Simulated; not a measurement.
# TmMn6Ge6, PBE: a self-consistent calculation at fixed positions

Program: an electronic-structure code (development build), plane waves with its own PAW datasets. The cell is strained, with displaced atoms. It was generated, and needn't be a real material.

## Input

Lengths are in Å, energies in eV and positions fractional. Keys for the starting density, mixing and convergence are left out.

```yaml
crystal:
  lattice:
    - [2.485939, 4.448886, 0.181954]
    - [-2.361772, 4.377198, 0.098888]
    - [0.129911, 0.253589, 8.003928]
  atoms:
    - { symbol: Tm, position: [0.051139, 0.978808, 0.995623] }
    - { symbol: Mn, position: [0.558831, 0.463729, 0.238895] }
    - { symbol: Mn, position: [0.478501, 0.017267, 0.263964] }
    - { symbol: Mn, position: [0.977044, 0.529404, 0.251889] }
    - { symbol: Mn, position: [0.943547, 0.563983, 0.728212] }
    - { symbol: Mn, position: [0.504355, 0.007388, 0.742265] }
    - { symbol: Mn, position: [0.541744, 0.441105, 0.759052] }
    - { symbol: Ge, position: [0.334204, 0.316833, 0.510256] }
    - { symbol: Ge, position: [0.651945, 0.698689, 0.483319] }
    - { symbol: Ge, position: [0.341123, 0.323859, 0.006778] }
    - { symbol: Ge, position: [0.66085, 0.698226, 0.00291] }
    - { symbol: Ge, position: [0.018319, 0.988171, 0.326558] }
    - { symbol: Ge, position: [0.028883, 0.968716, 0.647473] }
kpoints:
  mp_grid: { grid: [4, 4, 3], shift: [0.0, 0.0, 0.5] }
magnetization:
  spin_polarized: false
scf:
  occupations: { method: fermi_dirac }
  lower_state_search: "off"
hamiltonian:
  pseudopotentials: { kind: paw }
  xc: pbe
basis:
  ecutwfc: 420
```

## Result

- Free energy: -62073.8419 eV per cell, -4774.9109 eV per atom (its zero depends on the PAW datasets)
- Energy extrapolated to zero smearing: -62073.4477 eV per cell
- Valence electrons: 197
- k-points at the start of the run: 26
- Spin: not polarised

Electrons near each atom are the smooth valence density's integral over a sphere (radii in Å: Tm 1.40, Mn 1.40, Ge 1.40). The spheres may overlap, only waves up to 11 Å⁻¹ are summed, and the values aren't ionic charges.

| Atom | Electrons |
|---|---|
| Tm 1 | 21.25 |
| Mn 2 | 15.15 |
| Mn 3 | 15.42 |
| Mn 4 | 15.26 |
| Mn 5 | 15.30 |
| Mn 6 | 15.47 |
| Mn 7 | 15.08 |
| Ge 8 | 13.47 |
| Ge 9 | 13.63 |
| Ge 10 | 13.47 |
| Ge 11 | 13.57 |
| Ge 12 | 13.40 |
| Ge 13 | 13.28 |

Long-wave Fourier components of the smooth valence density, as its integral over the cell times exp(-iG·r), in electrons:

| h k l | d, Å | Re | Im |
|---|---|---|---|
| 0 0 1 | 7.989 | 5.43 | -1.97 |
| 1 1 0 | 4.405 | -10.3 | -1.50 |
| 1 0 0 | 4.295 | -8.62 | 2.75 |
| 0 1 0 | 4.197 | 1.57 | 4.48 |
| 0 0 2 | 3.994 | -18.9 | -3.38 |
| 1 1 1 | 3.964 | 5.26 | -2.24 |
| 1 0 1 | 3.879 | 2.88 | -4.45 |
| 1 1 -1 | 3.759 | 17.0 | -2.87 |
| 0 1 1 | 3.719 | 3.14 | 1.14 |
| 0 1 -1 | 3.712 | 5.30 | -1.11 |
| 1 0 -1 | 3.693 | 5.08 | -2.11 |
| 1 1 2 | 3.056 | 9.40 | -1.69 |
| 1 0 2 | 3.015 | 4.53 | -18.2 |
| 0 1 2 | 2.897 | 10.5 | 7.11 |

This state isn't known to be the ground state.
